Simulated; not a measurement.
# Ba2Ti2O6, PBE +U: a self-consistent calculation at fixed positions

Program: an electronic-structure code (development build), plane waves with its own PAW datasets. The cell matches entry 2100860 of the Crystallography Open Database, at 0.968 times its volume per atom.

## Input

Lengths are in Å, energies in eV and positions fractional. Keys for the starting density, mixing and convergence are left out.

```yaml
crystal:
  lattice:
    - [3.956155, 3.956155, 0.0]
    - [0.0, 3.956155, 3.97415641]
    - [3.956155, 0.0, 3.97415641]
  atoms:
    - { symbol: Ba, position: [0.0, 0.0, 0.0] }
    - { symbol: Ba, position: [0.5, 0.5, 0.5] }
    - { symbol: Ti, position: [0.25, 0.25, 0.25] }
    - { symbol: Ti, position: [0.75, 0.75, 0.75] }
    - { symbol: O, position: [0.0, 0.5, 0.5] }
    - { symbol: O, position: [0.5, 0.0, 0.0] }
    - { symbol: O, position: [0.0, 0.0, 0.5] }
    - { symbol: O, position: [0.5, 0.5, 0.0] }
    - { symbol: O, position: [0.0, 0.5, 0.0] }
    - { symbol: O, position: [0.5, 0.0, 0.5] }
kpoints:
  mp_grid: { grid: [4, 4, 4], shift: [0.0, 0.0, 0.0] }
magnetization:
  spin_polarized: true
scf:
  occupations: { method: gaussian, width: 0.2381 }
hamiltonian:
  pseudopotentials: { kind: paw }
  xc: pbe
  hubbard:
    projectors: all-electron-ortho-atomic
    sites: [{ species: Ti, l: d, u_eff: 3.83 }]
basis:
  ecutwfc: 420
```

## Result

- Free energy: -20312.3203 eV per cell, -2031.2320 eV per atom (its zero depends on the PAW datasets)
- Energy extrapolated to zero smearing: -20312.3203 eV per cell
- Valence electrons: 80
- k-points at the start of the run: 13
- Spin: collinear, with every site's spin moment under 0.01 μB

Electrons near each atom are the smooth valence density's integral over a sphere (radii in Å: Ba 1.40, Ti 1.40, O 0.95). The spheres may overlap, only waves up to 11 Å⁻¹ are summed, and the values aren't ionic charges.

| Atom | Electrons |
|---|---|
| Ba 1 | 7.48 |
| Ba 2 | 7.48 |
| Ti 3 | 11.75 |
| Ti 4 | 11.75 |
| O 5 | 5.74 |
| O 6 | 5.74 |
| O 7 | 5.75 |
| O 8 | 5.75 |
| O 9 | 5.75 |
| O 10 | 5.75 |

Long-wave Fourier components of the smooth valence density, as its integral over the cell times exp(-iG·r), in electrons:

| h k l | d, Å | Re | Im |
|---|---|---|---|
| 0 1 1 | 3.974 | -16.9 | 0.00 |
| 1 1 0 | 3.956 | -16.9 | 0.00 |
| 1 0 1 | 3.956 | -16.9 | 0.00 |
| 1 0 -1 | 2.804 | 10.8 | 0.00 |
| 1 2 1 | 2.804 | 10.8 | 0.00 |
| 1 -1 0 | 2.804 | 10.8 | 0.00 |
| 1 1 2 | 2.804 | 10.8 | 0.00 |
| 0 1 -1 | 2.797 | 10.7 | 0.00 |
| 2 1 1 | 2.797 | 10.7 | 0.00 |
| 0 2 0 | 2.288 | 14.0 | 0.00 |
| 2 0 0 | 2.288 | 14.0 | 0.00 |
| 0 0 2 | 2.288 | 14.0 | 0.00 |
| 2 2 2 | 2.288 | 14.0 | 0.00 |
| 0 2 2 | 1.987 | 29.4 | 0.00 |

This state isn't known to be the ground state.
